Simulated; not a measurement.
# La2Se4VO2, PBE: a self-consistent calculation at fixed positions

Program: an electronic-structure code (development build), plane waves with its own PAW datasets. The cell is a crystal's, with a point defect. It was generated, and needn't be a real material.

## Input

Lengths are in Å, energies in eV and positions fractional. Keys for the starting density, mixing and convergence are left out.

```yaml
crystal:
  lattice:
    - [0.112868, 3.909043, -0.005747]
    - [5.838207, -1.784423, 0.022217]
    - [0.000549, 0.013297, -8.44834]
  atoms:
    - { symbol: La, position: [0.233436, 0.464585, 0.8004] }
    - { symbol: La, position: [0.749837, 0.526809, 0.18805] }
    - { symbol: Se, position: [0.947843, 0.915413, 0.803363] }
    - { symbol: Se, position: [0.044378, 0.093863, 0.209428] }
    - { symbol: Se, position: [0.631857, 0.277795, 0.535282] }
    - { symbol: Se, position: [0.358363, 0.711295, 0.459144] }
    - { symbol: V, position: [0.052148, 0.98469, 0.502522], spin: 2.0 }
    - { symbol: O, position: [0.651943, 0.313174, 0.940121] }
    - { symbol: O, position: [0.326027, 0.656151, 0.055082] }
kpoints:
  mp_grid: { grid: [5, 3, 2], shift: [0.5, 0.5, 0.0] }
magnetization:
  spin_polarized: true
scf:
  occupations: { method: cold, width: 0.0917 }
hamiltonian:
  pseudopotentials: { kind: paw }
  xc: pbe
total_charge: -1
basis:
  ecutwfc: 420
```

## Result

- Free energy: -38423.7109 eV per cell, -4269.3012 eV per atom (its zero depends on the PAW datasets)
- Energy extrapolated to zero smearing: -38423.7112 eV per cell
- Valence electrons: 112
- k-points at the start of the run: 16
- Spin: collinear
- Total spin moment of the cell: about 0.3 μB

Electrons near each atom are the smooth valence density's integral over a sphere (radii in Å: La 1.40, Se 1.40, V 1.40, O 0.95). The spheres may overlap, only waves up to 11 Å⁻¹ are summed, and the values aren't ionic charges. The spin moments are the program's own, from other spheres that don't overlap.

| Atom | Electrons | Spin moment, μB |
|---|---|---|
| La 1 | 8.27 | 0.00 |
| La 2 | 8.30 | 0.00 |
| Se 3 | 14.95 | -0.17 |
| Se 4 | 14.97 | -0.15 |
| Se 5 | 15.12 | -0.06 |
| Se 6 | 15.20 | -0.05 |
| V 7 | 12.16 | 0.84 |
| O 8 | 5.58 | -0.05 |
| O 9 | 5.62 | -0.03 |

Long-wave Fourier components of the smooth valence density, as its integral over the cell times exp(-iG·r), in electrons:

| h k l | d, Å | Re | Im |
|---|---|---|---|
| 0 0 1 | 8.448 | -15.1 | -0.28 |
| 0 1 0 | 5.887 | 8.41 | -0.80 |
| 0 1 -1 | 4.838 | -6.47 | -1.58 |
| 0 1 1 | 4.823 | -9.60 | -0.03 |
| 0 0 2 | 4.224 | 9.97 | 1.75 |
| 1 0 0 | 3.771 | 11.6 | -3.37 |
| 1 -1 0 | 3.643 | 13.6 | -2.41 |
| 1 0 1 | 3.446 | 3.65 | 3.78 |
| 1 0 -1 | 3.441 | 12.9 | 3.69 |
| 0 1 -2 | 3.438 | 2.47 | -0.22 |
| 0 1 2 | 3.427 | -18.6 | 3.27 |
| 1 -1 1 | 3.351 | 12.2 | 3.76 |
| 1 -1 -1 | 3.341 | 3.68 | 3.67 |
| 0 2 0 | 2.944 | 0.13 | -0.85 |

This state isn't known to be the ground state.
